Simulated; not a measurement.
# Br6Ir2, PBE with spin-orbit coupling: a self-consistent calculation at fixed positions

Program: an electronic-structure code (development build), plane waves with its own PAW datasets. The cell matches entry 1527188 of the Crystallography Open Database, at 1.018 times its volume per atom.

## Input

Lengths are in Å, energies in eV and positions fractional. Keys for the starting density, mixing and convergence are left out.

```yaml
crystal:
  lattice:
    - [6.337432, 0.0, 0.0]
    - [3.168716, -5.522619, 0.0]
    - [2.044767, 0.0, -6.040991]
  atoms:
    - { symbol: Br, position: [0.419, 0.656, 0.228] }
    - { symbol: Br, position: [0.925, 0.656, 0.772] }
    - { symbol: Br, position: [0.581, 0.344, 0.772] }
    - { symbol: Br, position: [0.075, 0.344, 0.228] }
    - { symbol: Ir, position: [0.167, 0.666, 0.0], spin: 1, spin_axis: [0.32061, 0.0, -0.94721] }
    - { symbol: Ir, position: [0.833, 0.334, 0.0], spin: 1, spin_axis: [0.32061, 0.0, -0.94721] }
    - { symbol: Br, position: [0.233, 0.0, 0.774] }
    - { symbol: Br, position: [0.767, 0.0, 0.226] }
kpoints:
  mp_grid: { grid: [4, 3, 3], shift: [0.5, 0.5, 0.5] }
magnetization:
  noncollinear: true
  spin_orbit: true
scf:
  occupations: { method: fermi_dirac }
hamiltonian:
  pseudopotentials: { kind: paw_fr }
  xc: pbe
total_charge: 1
basis:
  ecutwfc: 420
```

## Result

- Free energy: -40644.0933 eV per cell, -5080.5117 eV per atom (its zero depends on the PAW datasets)
- Energy extrapolated to zero smearing: -40643.9972 eV per cell
- Valence electrons: 75
- k-points at the start of the run: 18
- Spin: spinor wavefunctions, with every site's spin moment under 0.01 μB

Electrons near each atom are the smooth valence density's integral over a sphere (radii in Å: Br 1.40, Ir 1.40). The spheres may overlap, only waves up to 11 Å⁻¹ are summed, and the values aren't ionic charges.

| Atom | Electrons |
|---|---|
| Br 1 | 6.09 |
| Br 2 | 6.09 |
| Br 3 | 6.09 |
| Br 4 | 6.09 |
| Ir 5 | 15.90 |
| Ir 6 | 15.90 |
| Br 7 | 6.06 |
| Br 8 | 6.06 |

Long-wave Fourier components of the smooth valence density, as its integral over the cell times exp(-iG·r), in electrons:

| h k l | d, Å | Re | Im |
|---|---|---|---|
| 0 0 1 | 6.041 | 34.0 | 0.00 |
| 0 1 0 | 5.523 | -15.5 | 0.00 |
| 1 0 0 | 5.274 | 15.2 | 0.00 |
| 1 1 0 | 5.274 | 15.2 | 0.00 |
| 1 0 1 | 4.679 | 13.8 | 0.00 |
| 1 1 1 | 4.679 | 13.8 | 0.00 |
| 0 1 1 | 4.076 | -12.4 | 0.00 |
| 0 1 -1 | 4.076 | -12.4 | 0.00 |
| 1 0 -1 | 3.513 | 10.9 | 0.00 |
| 1 1 -1 | 3.513 | 10.9 | 0.00 |
| 1 2 0 | 3.139 | -20.2 | 0.00 |
| 1 -1 0 | 3.139 | -20.2 | 0.00 |
| 2 1 1 | 3.115 | 18.7 | 0.00 |
| 0 0 2 | 3.021 | 3.75 | 0.00 |

This state isn't known to be the ground state.
